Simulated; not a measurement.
# Sc2O2Cl2, PBE: a self-consistent calculation at fixed positions

Program: an electronic-structure code (development build), plane waves with its own PAW datasets. The cell is a known structure type with other elements put in, at an estimated volume. It was generated, and needn't be a real material.

## Input

Lengths are in Å, energies in eV and positions fractional. Keys for the starting density, mixing and convergence are left out.

```yaml
crystal:
  lattice:
    - [3.80208, 0.0, 0.0]
    - [0.0, 3.80208, 0.0]
    - [0.0, 0.0, 6.391548]
  atoms:
    - { symbol: Sc, position: [0.0, 0.5, 0.18] }
    - { symbol: Sc, position: [0.5, 0.0, 0.82] }
    - { symbol: O, position: [0.0, 0.0, 0.0] }
    - { symbol: O, position: [0.5, 0.5, 0.0] }
    - { symbol: Cl, position: [0.0, 0.5, 0.64] }
    - { symbol: Cl, position: [0.5, 0.0, 0.36] }
kpoints:
  mp_grid: { grid: [5, 5, 3], shift: [0.5, 0.5, 0.0] }
magnetization:
  spin_polarized: false
scf:
  occupations: { method: fermi_dirac }
  lower_state_search: "off"
hamiltonian:
  pseudopotentials: { kind: paw }
  xc: pbe
basis:
  ecutwfc: 420
```

## Result

- Free energy: -7576.6796 eV per cell, -1262.7799 eV per atom (its zero depends on the PAW datasets)
- Energy extrapolated to zero smearing: -7576.6796 eV per cell
- Valence electrons: 48
- k-points at the start of the run: 12
- Spin: not polarised

Electrons near each atom are the smooth valence density's integral over a sphere (radii in Å: Sc 1.40, O 0.95, Cl 1.28). The spheres may overlap, only waves up to 11 Å⁻¹ are summed, and the values aren't ionic charges.

| Atom | Electrons |
|---|---|
| Sc 1 | 9.45 |
| Sc 2 | 9.45 |
| O 3 | 5.66 |
| O 4 | 5.66 |
| Cl 5 | 6.26 |
| Cl 6 | 6.26 |

Long-wave Fourier components of the smooth valence density, as its integral over the cell times exp(-iG·r), in electrons:

| h k l | d, Å | Re | Im |
|---|---|---|---|
| 0 0 1 | 6.391 | 11.7 | 0.00 |
| 0 1 1 | 3.268 | 0.00 | 5.94 |
| 0 1 -1 | 3.268 | 0.00 | -5.94 |
| 1 0 1 | 3.268 | 0.00 | -5.94 |
| 1 0 -1 | 3.268 | 0.00 | 5.94 |
| 0 0 2 | 3.196 | -0.20 | 0.00 |
| 1 1 0 | 2.688 | -8.86 | 0.00 |
| 1 -1 0 | 2.688 | -8.86 | 0.00 |
| 1 1 1 | 2.478 | 6.58 | 0.00 |
| 1 1 -1 | 2.478 | 6.58 | 0.00 |
| 1 -1 1 | 2.478 | 6.58 | 0.00 |
| 1 -1 -1 | 2.478 | 6.58 | 0.00 |
| 0 1 2 | 2.446 | 0.00 | 12.9 |
| 0 1 -2 | 2.446 | 0.00 | -12.9 |

This state isn't known to be the ground state.
